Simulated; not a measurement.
# F6TiK2, PBE: a self-consistent calculation at fixed positions

Program: an electronic-structure code (development build), plane waves with its own PAW datasets. The cell is a slab in vacuum. It was generated, and needn't be a real material.

## Input

Lengths are in Å, energies in eV and positions fractional. Keys for the starting density, mixing and convergence are left out.

```yaml
crystal:
  lattice:
    - [5.510302, 0.0, 0.0]
    - [-2.626692, -6.736755, 0.0]
    - [0.0, 0.0, 18.7056223]
  atoms:
    - { symbol: F, position: [0.060314, 0.676449, 0.47450601] }
    - { symbol: F, position: [0.939146, 0.918163, 0.5603496] }
    - { symbol: F, position: [0.624519, 0.695914, 0.48242007] }
    - { symbol: F, position: [0.783185, 0.068091, 0.44163577] }
    - { symbol: F, position: [0.241525, 0.072098, 0.43711976] }
    - { symbol: F, position: [0.688844, 0.365126, 0.5258919] }
    - { symbol: Ti, position: [0.7717, 0.632578, 0.55343837] }
    - { symbol: K, position: [0.142518, 0.331964, 0.54166393] }
    - { symbol: K, position: [0.459838, 0.970714, 0.56288024] }
kpoints:
  mp_grid: { grid: [4, 3, 1], shift: [0.5, 0.5, 0.0] }
magnetization:
  spin_polarized: false
scf:
  occupations: { method: fermi_dirac }
hamiltonian:
  pseudopotentials: { kind: paw }
  xc: pbe
basis:
  ecutwfc: 420
efield:
  axis: 3
  dipole_correction: true
```

## Result

- Free energy: -10425.7557 eV per cell, -1158.4173 eV per atom (its zero depends on the PAW datasets)
- Energy extrapolated to zero smearing: -10425.6164 eV per cell
- Valence electrons: 72
- k-points at the start of the run: 6
- Spin: not polarised

Electrons near each atom are the smooth valence density's integral over a sphere (radii in Å: F 0.96, Ti 1.40, K 1.40). The spheres may overlap, only waves up to 11 Å⁻¹ are summed, and the values aren't ionic charges.

| Atom | Electrons |
|---|---|
| F 1 | 6.57 |
| F 2 | 6.68 |
| F 3 | 6.68 |
| F 4 | 6.45 |
| F 5 | 6.44 |
| F 6 | 6.68 |
| Ti 7 | 11.84 |
| K 8 | 7.81 |
| K 9 | 7.82 |

Long-wave Fourier components of the smooth valence density, as its integral over the cell times exp(-iG·r), in electrons:

| h k l | d, Å | Re | Im |
|---|---|---|---|
| 0 0 1 | 18.706 | -67.8 | 5.79 |
| 0 0 2 | 9.353 | 56.2 | -10.2 |
| 0 1 0 | 6.737 | 5.37 | 7.26 |
| 0 1 1 | 6.338 | -6.41 | -9.79 |
| 0 1 -1 | 6.338 | -1.85 | -4.19 |
| 0 0 3 | 6.235 | -40.0 | 12.4 |
| 0 1 2 | 5.466 | 4.37 | 11.5 |
| 0 1 -2 | 5.466 | -3.02 | 1.16 |
| 1 0 0 | 5.134 | 5.70 | 12.7 |
| 1 -1 0 | 5.066 | 8.02 | -8.86 |
| 1 0 1 | 4.951 | -8.44 | -12.6 |
| 1 0 -1 | 4.951 | -2.40 | -11.9 |
| 1 -1 1 | 4.890 | -5.65 | 9.85 |
| 1 -1 -1 | 4.890 | -9.30 | 6.94 |

This state isn't known to be the ground state.
